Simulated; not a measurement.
# Re2O12Sr4V2, PBE +U: a self-consistent calculation at fixed positions

Program: an electronic-structure code (development build), plane waves with its own PAW datasets. The cell is a known structure type with other elements put in, at an estimated volume. It was generated, and needn't be a real material.

## Input

Lengths are in Å, energies in eV and positions fractional. Keys for the starting density, mixing and convergence are left out.

```yaml
crystal:
  lattice:
    - [5.56706421, 5.56706421, 0.0]
    - [8.35059682, 2.78353261, -3.99444461]
    - [2.78353261, 8.35059682, -3.99444461]
  atoms:
    - { symbol: Re, position: [0.0, 0.5, 0.5] }
    - { symbol: Re, position: [0.5, 0.0, 0.0] }
    - { symbol: O, position: [0.014, 0.243, 0.243] }
    - { symbol: O, position: [0.514, 0.743, 0.743] }
    - { symbol: O, position: [0.486, 0.257, 0.257] }
    - { symbol: O, position: [0.986, 0.757, 0.757] }
    - { symbol: O, position: [0.2586, 0.0348, 0.9652] }
    - { symbol: O, position: [0.7586, 0.5348, 0.4652] }
    - { symbol: O, position: [0.0348, 0.7414, 0.2586] }
    - { symbol: O, position: [0.5348, 0.2414, 0.7586] }
    - { symbol: O, position: [0.2414, 0.4652, 0.5348] }
    - { symbol: O, position: [0.7414, 0.9652, 0.0348] }
    - { symbol: O, position: [0.4652, 0.7586, 0.2414] }
    - { symbol: O, position: [0.9652, 0.2586, 0.7414] }
    - { symbol: Sr, position: [0.25, 0.0, 0.5] }
    - { symbol: Sr, position: [0.75, 0.5, 0.0] }
    - { symbol: Sr, position: [0.25, 0.5, 0.0] }
    - { symbol: Sr, position: [0.75, 0.0, 0.5] }
    - { symbol: V, position: [0.0, 0.0, 0.0] }
    - { symbol: V, position: [0.5, 0.5, 0.5] }
kpoints:
  mp_grid: { grid: [5, 3, 3], shift: [0.5, 0.5, 0.5] }
magnetization:
  spin_polarized: true
scf:
  occupations: { method: fermi_dirac, width: 0.0633 }
hamiltonian:
  pseudopotentials: { kind: paw }
  xc: pbe
  hubbard:
    projectors: all-electron-ortho-atomic
    sites: [{ species: V, l: d, u_eff: 2.75 }]
basis:
  ecutwfc: 420
```

## Result

- Free energy: -48561.0806 eV per cell, -2428.0540 eV per atom (its zero depends on the PAW datasets)
- Energy extrapolated to zero smearing: -48561.0286 eV per cell
- Valence electrons: 168
- k-points at the start of the run: 23 (the crystal's symmetry wasn't imposed)
- Spin: collinear
- Total spin moment of the cell: about 0.0 μB

Electrons near each atom are the smooth valence density's integral over a sphere (radii in Å: Re 1.40, O 0.95, Sr 1.40, V 1.40). The spheres may overlap, only waves up to 11 Å⁻¹ are summed, and the values aren't ionic charges. The spin moments are the program's own, from other spheres that don't overlap.

| Atom | Electrons | Spin moment, μB |
|---|---|---|
| Re 1 | 14.71 | 0.41 |
| Re 2 | 14.71 | -0.41 |
| O 3 | 5.75 | -0.05 |
| O 4 | 5.75 | 0.05 |
| O 5 | 5.75 | 0.05 |
| O 6 | 5.75 | -0.05 |
| O 7 | 5.76 | 0.03 |
| O 8 | 5.76 | -0.03 |
| O 9 | 5.77 | 0.04 |
| O 10 | 5.77 | -0.04 |
| O 11 | 5.76 | -0.03 |
| O 12 | 5.76 | 0.03 |
| O 13 | 5.77 | -0.04 |
| O 14 | 5.77 | 0.04 |
| Sr 15 | 8.06 | 0.00 |
| Sr 16 | 8.06 | 0.00 |
| Sr 17 | 8.06 | 0.00 |
| Sr 18 | 8.06 | 0.00 |
| V 19 | 12.59 | -1.81 |
| V 20 | 12.59 | 1.81 |

Long-wave Fourier components of the smooth valence density, as its integral over the cell times exp(-iG·r), in electrons:

| h k l | d, Å | Re | Im |
|---|---|---|---|
| 1 1 2 | 4.567 | -4.57 | 0.00 |
| 1 2 1 | 4.567 | -4.55 | 0.00 |
| 1 0 1 | 4.567 | -4.57 | 0.00 |
| 1 1 0 | 4.567 | -4.55 | 0.00 |
| 0 1 1 | 3.994 | 36.1 | 0.00 |
| 0 1 -1 | 3.937 | 34.0 | 0.00 |
| 2 2 2 | 3.937 | 34.1 | 0.00 |
| 2 3 3 | 2.804 | 29.0 | 0.00 |
| 0 0 2 | 2.804 | 29.0 | 0.00 |
| 0 2 0 | 2.804 | 29.0 | 0.00 |
| 2 1 1 | 2.804 | 29.0 | 0.00 |
| 2 1 3 | 2.784 | 33.8 | 0.00 |
| 2 3 1 | 2.784 | 33.7 | 0.00 |
| 1 2 3 | 2.402 | 2.05 | 0.00 |

This state isn't known to be the ground state.
